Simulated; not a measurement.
# SrCrO3, B3LYP: a self-consistent calculation at fixed positions

Program: an electronic-structure code (development build), plane waves with its own PAW datasets. The cell is a known structure type with other elements put in, at an estimated volume. It was generated, and needn't be a real material.

## Input

Lengths are in Å, energies in eV and positions fractional. Keys for the starting density, mixing and convergence are left out.

```yaml
crystal:
  lattice:
    - [3.84329, 0.0, 0.0]
    - [0.0, 3.84329, 0.0]
    - [0.0, 0.0, 3.84329]
  atoms:
    - { symbol: Sr, position: [0.5, 0.5, 0.5] }
    - { symbol: Cr, position: [0.0, 0.0, 0.0], spin: 3.0 }
    - { symbol: O, position: [0.5, 0.0, 0.0] }
    - { symbol: O, position: [0.0, 0.5, 0.0] }
    - { symbol: O, position: [0.0, 0.0, 0.5] }
kpoints:
  mp_grid: { grid: [5, 5, 5], shift: [0, 0, 0] }
magnetization:
  spin_polarized: true
scf:
  occupations: { method: fermi_dirac }
hamiltonian:
  pseudopotentials: { kind: paw }
  xc: b3lyp
basis:
  ecutwfc: 420
```

## Result

- Free energy: -8652.1794 eV per cell, -1730.4359 eV per atom (its zero depends on the PAW datasets)
- Energy extrapolated to zero smearing: -8652.1773 eV per cell
- Valence electrons: 42
- k-points at the start of the run: 10
- Spin: collinear
- Total spin moment of the cell: about 2.0 μB

Electrons near each atom are the smooth valence density's integral over a sphere (radii in Å: Sr 1.40, Cr 1.40, O 0.95). The spheres may overlap, only waves up to 11 Å⁻¹ are summed, and the values aren't ionic charges. The spin moments are the program's own, from other spheres that don't overlap.

| Atom | Electrons | Spin moment, μB |
|---|---|---|
| Sr 1 | 8.06 | 0.00 |
| Cr 2 | 14.47 | 1.67 |
| O 3 | 5.77 | 0.02 |
| O 4 | 5.77 | 0.02 |
| O 5 | 5.77 | 0.02 |

Long-wave Fourier components of the smooth valence density, as its integral over the cell times exp(-iG·r), in electrons:

| h k l | d, Å | Re | Im |
|---|---|---|---|
| 0 0 1 | 3.843 | 9.62 | 0.00 |
| 0 1 0 | 3.843 | 9.62 | 0.00 |
| 1 0 0 | 3.843 | 9.62 | 0.00 |
| 0 1 1 | 2.718 | 8.42 | 0.00 |
| 0 1 -1 | 2.718 | 8.34 | 0.00 |
| 1 0 1 | 2.718 | 8.34 | 0.00 |
| 1 0 -1 | 2.718 | 8.42 | 0.00 |
| 1 1 0 | 2.718 | 8.34 | 0.00 |
| 1 -1 0 | 2.718 | 8.42 | 0.00 |
| 1 1 1 | 2.219 | -6.16 | 0.00 |
| 1 1 -1 | 2.219 | -6.16 | 0.00 |
| 1 -1 1 | 2.219 | -6.16 | 0.00 |
| 1 -1 -1 | 2.219 | -6.14 | 0.00 |
| 0 0 2 | 1.922 | 16.9 | 0.00 |

This state isn't known to be the ground state. A hybrid can settle in a wrong state on a partly filled d or f shell, so these values are doubtful.
